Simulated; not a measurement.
# Er3Sb4, PBE: a self-consistent calculation at fixed positions

Program: an electronic-structure code (development build), plane waves with its own PAW datasets. The cell is a crystal's, with a point defect. It was generated, and needn't be a real material.

## Input

Lengths are in Å, energies in eV and positions fractional. Keys for the starting density, mixing and convergence are left out.

```yaml
crystal:
  lattice:
    - [-6.187729, 0.005147, 0.022715]
    - [-0.022715, 0.007692, 6.193553]
    - [-3.110369, 6.215984, 3.115826]
  atoms:
    - { symbol: Er, position: [0.005587, 0.994746, 0.993961] }
    - { symbol: Er, position: [0.51349, 0.519717, 0.033792] }
    - { symbol: Er, position: [0.745429, 0.255741, 0.503476] }
    - { symbol: Sb, position: [0.268746, 0.256038, 0.495637] }
    - { symbol: Sb, position: [0.74694, 0.755233, 0.503185] }
    - { symbol: Sb, position: [0.008401, 0.497974, 0.012416] }
    - { symbol: Sb, position: [0.511853, 0.990393, 0.988234] }
kpoints:
  mp_grid: { grid: [3, 3, 3], shift: [0.0, 0.0, 0.5] }
magnetization:
  spin_polarized: false
scf:
  occupations: { method: fermi_dirac }
  lower_state_search: "off"
hamiltonian:
  pseudopotentials: { kind: paw }
  xc: pbe
basis:
  ecutwfc: 420
```

## Result

- Free energy: -62199.5370 eV per cell, -8885.6481 eV per atom (its zero depends on the PAW datasets)
- Energy extrapolated to zero smearing: -62198.7034 eV per cell
- Valence electrons: 126
- k-points at the start of the run: 14
- Spin: not polarised

Electrons near each atom are the smooth valence density's integral over a sphere (radii in Å: Er 1.40, Sb 1.40). The spheres may overlap, only waves up to 11 Å⁻¹ are summed, and the values aren't ionic charges.

| Atom | Electrons |
|---|---|
| Er 1 | 19.96 |
| Er 2 | 20.02 |
| Er 3 | 20.00 |
| Sb 4 | 13.13 |
| Sb 5 | 13.03 |
| Sb 6 | 13.18 |
| Sb 7 | 13.22 |

Long-wave Fourier components of the smooth valence density, as its integral over the cell times exp(-iG·r), in electrons:

| h k l | d, Å | Re | Im |
|---|---|---|---|
| 0 0 1 | 6.210 | 19.0 | -3.10 |
| 0 1 1 | 5.548 | 1.49 | 29.1 |
| 1 0 1 | 5.542 | 1.98 | -15.0 |
| 0 1 0 | 5.537 | -0.64 | -15.4 |
| 1 0 0 | 5.535 | -2.22 | 20.2 |
| 1 1 1 | 4.394 | 15.9 | -7.27 |
| 1 -1 0 | 4.361 | 17.5 | 0.32 |
| 1 1 2 | 3.591 | 4.73 | -6.98 |
| 1 1 0 | 3.582 | 7.38 | -1.21 |
| 1 -1 -1 | 3.570 | 7.26 | 6.06 |
| 1 -1 1 | 3.568 | 7.49 | -0.27 |
| 0 1 2 | 3.446 | 1.76 | -2.25 |
| 1 0 2 | 3.443 | 1.61 | 21.3 |
| 1 0 -1 | 3.438 | 2.80 | -17.2 |

This state isn't known to be the ground state.
